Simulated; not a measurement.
# Ge4K4, r2SCAN: a self-consistent calculation at fixed positions

Program: an electronic-structure code (development build), plane waves with its own PAW datasets. The cell is a known structure type with other elements put in, at an estimated volume. It was generated, and needn't be a real material.

## Input

Lengths are in Å, energies in eV and positions fractional. Keys for the starting density, mixing and convergence are left out.

```yaml
crystal:
  lattice:
    - [4.826981, 0.0, 0.0]
    - [0.0, 11.719462, 0.0]
    - [0.0, 0.0, 4.097321]
  atoms:
    - { symbol: Ge, position: [0.106, 0.121, 0.25] }
    - { symbol: Ge, position: [0.894, 0.879, 0.75] }
    - { symbol: Ge, position: [0.606, 0.379, 0.75] }
    - { symbol: Ge, position: [0.394, 0.621, 0.25] }
    - { symbol: K, position: [0.503, 0.852, 0.25] }
    - { symbol: K, position: [0.497, 0.148, 0.75] }
    - { symbol: K, position: [0.003, 0.648, 0.75] }
    - { symbol: K, position: [0.997, 0.352, 0.25] }
kpoints:
  mp_grid: { grid: [4, 2, 5], shift: [0.0, 0.5, 0.5] }
magnetization:
  spin_polarized: false
scf:
  occupations: { method: fermi_dirac, width: 0.0944 }
  lower_state_search: "off"
hamiltonian:
  pseudopotentials: { kind: paw }
  xc: r2scan
basis:
  ecutwfc: 500
```

## Result

- Free energy: -23372.9968 eV per cell, -2921.6246 eV per atom (its zero depends on the PAW datasets)
- Energy extrapolated to zero smearing: -23372.8725 eV per cell
- Valence electrons: 92
- k-points at the start of the run: 9
- Spin: not polarised

Electrons near each atom are the smooth valence density's integral over a sphere (radii in Å: Ge 1.40, K 1.40). The spheres may overlap, only waves up to 11 Å⁻¹ are summed, and the values aren't ionic charges.

| Atom | Electrons |
|---|---|
| Ge 1 | 12.61 |
| Ge 2 | 12.61 |
| Ge 3 | 12.61 |
| Ge 4 | 12.61 |
| K 5 | 8.00 |
| K 6 | 8.00 |
| K 7 | 8.00 |
| K 8 | 8.00 |

Long-wave Fourier components of the smooth valence density, as its integral over the cell times exp(-iG·r), in electrons:

| h k l | d, Å | Re | Im |
|---|---|---|---|
| 0 2 0 | 5.860 | -5.88 | 0.00 |
| 1 1 0 | 4.463 | 10.6 | 0.00 |
| 1 -1 0 | 4.463 | 10.6 | 0.00 |
| 1 2 0 | 3.726 | -26.9 | 0.00 |
| 1 -2 0 | 3.726 | 26.9 | 0.00 |
| 0 2 1 | 3.358 | -19.8 | 0.00 |
| 0 2 -1 | 3.358 | 19.8 | 0.00 |
| 1 0 1 | 3.124 | -24.1 | 0.00 |
| 1 0 -1 | 3.124 | 24.1 | 0.00 |
| 1 3 0 | 3.037 | -0.76 | 0.00 |
| 1 -3 0 | 3.037 | -0.76 | 0.00 |
| 1 1 1 | 3.018 | -37.1 | 0.00 |
| 1 1 -1 | 3.018 | 37.1 | 0.00 |
| 1 -1 1 | 3.018 | 37.1 | 0.00 |

This state isn't known to be the ground state.
